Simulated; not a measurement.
# O3BaZr, LDA: a self-consistent calculation at fixed positions

Program: an electronic-structure code (development build), plane waves with its own PAW datasets. The cell is strained, with displaced atoms. It was generated, and needn't be a real material.

## Input

Lengths are in Å, energies in eV and positions fractional. Keys for the starting density, mixing and convergence are left out.

```yaml
crystal:
  lattice:
    - [4.158643, 0.00522, -0.015421]
    - [0.00522, 4.249836, 0.014213]
    - [-0.015421, 0.014213, 4.192587]
  atoms:
    - { symbol: O, position: [0.024662, 0.522076, 0.481735] }
    - { symbol: O, position: [0.486151, 0.000549, 0.51269] }
    - { symbol: O, position: [0.487582, 0.477441, 0.988143] }
    - { symbol: Ba, position: [0.993078, 0.019706, 0.01314] }
    - { symbol: Zr, position: [0.52711, 0.51248, 0.478143] }
kpoints:
  mp_grid: { grid: [4, 4, 4], shift: [0.0, 0.5, 0.0] }
magnetization:
  spin_polarized: false
scf:
  occupations: { method: cold, width: 0.059 }
  lower_state_search: "off"
hamiltonian:
  pseudopotentials: { kind: paw }
  xc: lda
basis:
  ecutwfc: 420
```

## Result

- Free energy: -11532.0971 eV per cell, -2306.4194 eV per atom (its zero depends on the PAW datasets)
- Energy extrapolated to zero smearing: -11532.0971 eV per cell
- Valence electrons: 40
- k-points at the start of the run: 32
- Spin: not polarised

Electrons near each atom are the smooth valence density's integral over a sphere (radii in Å: O 0.95, Ba 1.40, Zr 1.40). The spheres may overlap, only waves up to 11 Å⁻¹ are summed, and the values aren't ionic charges.

| Atom | Electrons |
|---|---|
| O 1 | 5.70 |
| O 2 | 5.67 |
| O 3 | 5.68 |
| Ba 4 | 7.36 |
| Zr 5 | 10.46 |

Long-wave Fourier components of the smooth valence density, as its integral over the cell times exp(-iG·r), in electrons:

| h k l | d, Å | Re | Im |
|---|---|---|---|
| 0 1 0 | 4.250 | -7.62 | -0.10 |
| 0 0 1 | 4.192 | -7.61 | -1.33 |
| 1 0 0 | 4.159 | -7.61 | -0.13 |
| 0 1 1 | 2.995 | 4.77 | -1.06 |
| 1 1 0 | 2.976 | 4.58 | 0.21 |
| 0 1 -1 | 2.974 | 4.41 | -3.19 |
| 1 -1 0 | 2.969 | 4.58 | -0.60 |
| 1 0 -1 | 2.963 | 4.42 | 0.60 |
| 1 0 1 | 2.942 | 4.60 | -0.79 |
| 1 -1 -1 | 2.434 | 9.03 | 1.17 |
| 1 1 -1 | 2.427 | 9.00 | 1.36 |
| 1 1 1 | 2.426 | 8.84 | 0.61 |
| 1 -1 1 | 2.411 | 8.96 | 0.42 |
| 0 2 0 | 2.125 | 14.4 | -0.86 |

This state isn't known to be the ground state.
